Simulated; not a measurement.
# SPu, a composed functional: a self-consistent calculation at fixed positions

Program: an electronic-structure code (development build), plane waves with its own PAW datasets. The cell is a known structure type with other elements put in, at an estimated volume. It was generated, and needn't be a real material.

## Input

Lengths are in Å, energies in eV and positions fractional. Keys for the starting density, mixing and convergence are left out.

```yaml
crystal:
  lattice:
    - [0.0, 2.780386, 2.780386]
    - [2.780386, 0.0, 2.780386]
    - [2.780386, 2.780386, 0.0]
  atoms:
    - { symbol: S, position: [0.5, 0.5, 0.5] }
    - { symbol: Pu, position: [0.0, 0.0, 0.0] }
kpoints:
  mp_grid: { grid: [6, 6, 6], shift: [0.0, 0.0, 0.0] }
magnetization:
  spin_polarized: false
scf:
  occupations: { method: cold, width: 0.0162 }
hamiltonian:
  pseudopotentials: { kind: paw }
  xc: { exchange: r2scan, correlation: pbe }
basis:
  ecutwfc: 500
```

## Result

- Free energy: -15983.7562 eV per cell, -7991.8781 eV per atom (its zero depends on the PAW datasets)
- Energy extrapolated to zero smearing: -15983.7561 eV per cell
- Valence electrons: 22
- k-points at the start of the run: 112 (the crystal's symmetry wasn't imposed)
- Spin: not polarised

Electrons near each atom are the smooth valence density's integral over a sphere (radii in Å: S 1.32, Pu 1.40). The spheres may overlap, only waves up to 11 Å⁻¹ are summed, and the values aren't ionic charges.

| Atom | Electrons |
|---|---|
| S 1 | 5.62 |
| Pu 2 | 13.30 |

Long-wave Fourier components of the smooth valence density, as the integral over the cell of the density times exp(-iG·r), in electrons:

| h k l | d, Å | Re | Im |
|---|---|---|---|
| 0 0 1 | 3.211 | 5.11 | 0.00 |
| 0 1 0 | 3.211 | 5.15 | 0.00 |
| 1 0 0 | 3.211 | 5.11 | 0.00 |
| 1 1 1 | 3.211 | 5.11 | 0.00 |
| 0 1 1 | 2.780 | 8.99 | 0.00 |
| 1 0 1 | 2.780 | 8.99 | 0.00 |
| 1 1 0 | 2.780 | 8.99 | 0.00 |
| 0 1 -1 | 1.966 | 4.05 | 0.00 |
| 1 0 -1 | 1.966 | 4.03 | 0.00 |
| 1 1 2 | 1.966 | 4.03 | 0.00 |
| 1 -1 0 | 1.966 | 4.05 | 0.00 |
| 1 2 1 | 1.966 | 4.05 | 0.00 |
| 2 1 1 | 1.966 | 4.03 | 0.00 |
| 0 1 2 | 1.677 | 1.86 | 0.00 |

This state isn't known to be the ground state.
